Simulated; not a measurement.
# CaTe, HSE06 with spin-orbit coupling: a self-consistent calculation at fixed positions

Program: an electronic-structure code (development build), plane waves with its own PAW datasets. The cell is a known structure type with other elements put in, then strained and with its atoms displaced. It was generated, and needn't be a real material.

## Input

Lengths are in Å, energies in eV and positions fractional. Keys for the starting density, mixing and convergence are left out.

```yaml
crystal:
  lattice:
    - [-0.147375, 3.18448, 3.342779]
    - [2.975027, 0.05792, 3.137485]
    - [3.174813, 3.178972, -0.141867]
  atoms:
    - { symbol: Ca, position: [0.99057, 0.978217, 0.079094] }
    - { symbol: Te, position: [0.561554, 0.44084, 0.514667] }
kpoints:
  mp_grid: { grid: [3, 3, 3], shift: [0, 0, 0] }
magnetization:
  noncollinear: true
  spin_orbit: true
scf:
  occupations: { method: fermi_dirac }
hamiltonian:
  pseudopotentials: { kind: paw_fr }
  xc: hse06
basis:
  ecutwfc: 420
```

## Result

The hybrid ran on the mesh above. Its free energy and density were then corrected to a 5×5×5 mesh, by adding the change that a PBE run showed between the two meshes.

- Free energy: -8803.1620 eV per cell, -4401.5810 eV per atom (its zero depends on the PAW datasets)
- Valence electrons: 26
- k-points at the start of the run: 14
- Spin: spinor wavefunctions, with every site's spin moment under 0.01 μB

Electrons near each atom are the smooth valence density's integral over a sphere (radii in Å: Ca 1.40, Te 1.40). The spheres may overlap, only waves up to 11 Å⁻¹ are summed, and the values aren't ionic charges.

| Atom | Electrons |
|---|---|
| Ca 1 | 8.38 |
| Te 2 | 14.28 |

Long-wave Fourier components of the smooth valence density, as the integral over the cell of the density times exp(-iG·r), in electrons:

| h k l | d, Å | Re | Im |
|---|---|---|---|
| 1 0 0 | 3.826 | -3.96 | 4.73 |
| 0 0 1 | 3.821 | -5.56 | -2.14 |
| 1 1 1 | 3.606 | -4.79 | -0.73 |
| 0 1 0 | 3.519 | -3.78 | -3.06 |
| 1 1 0 | 3.296 | 16.1 | 1.02 |
| 1 0 1 | 3.152 | 14.0 | -6.98 |
| 0 1 1 | 3.135 | 14.8 | 0.69 |
| 1 0 -1 | 2.404 | 11.0 | 0.22 |
| 2 1 1 | 2.302 | 10.5 | -4.41 |
| 0 1 -1 | 2.254 | 9.61 | 5.61 |
| 1 1 2 | 2.243 | 9.65 | -4.34 |
| 1 -1 0 | 2.203 | 8.95 | -4.94 |
| 1 2 1 | 2.159 | 10.3 | 1.07 |
| 2 1 0 | 2.041 | -1.97 | 3.33 |

This state isn't known to be the ground state.
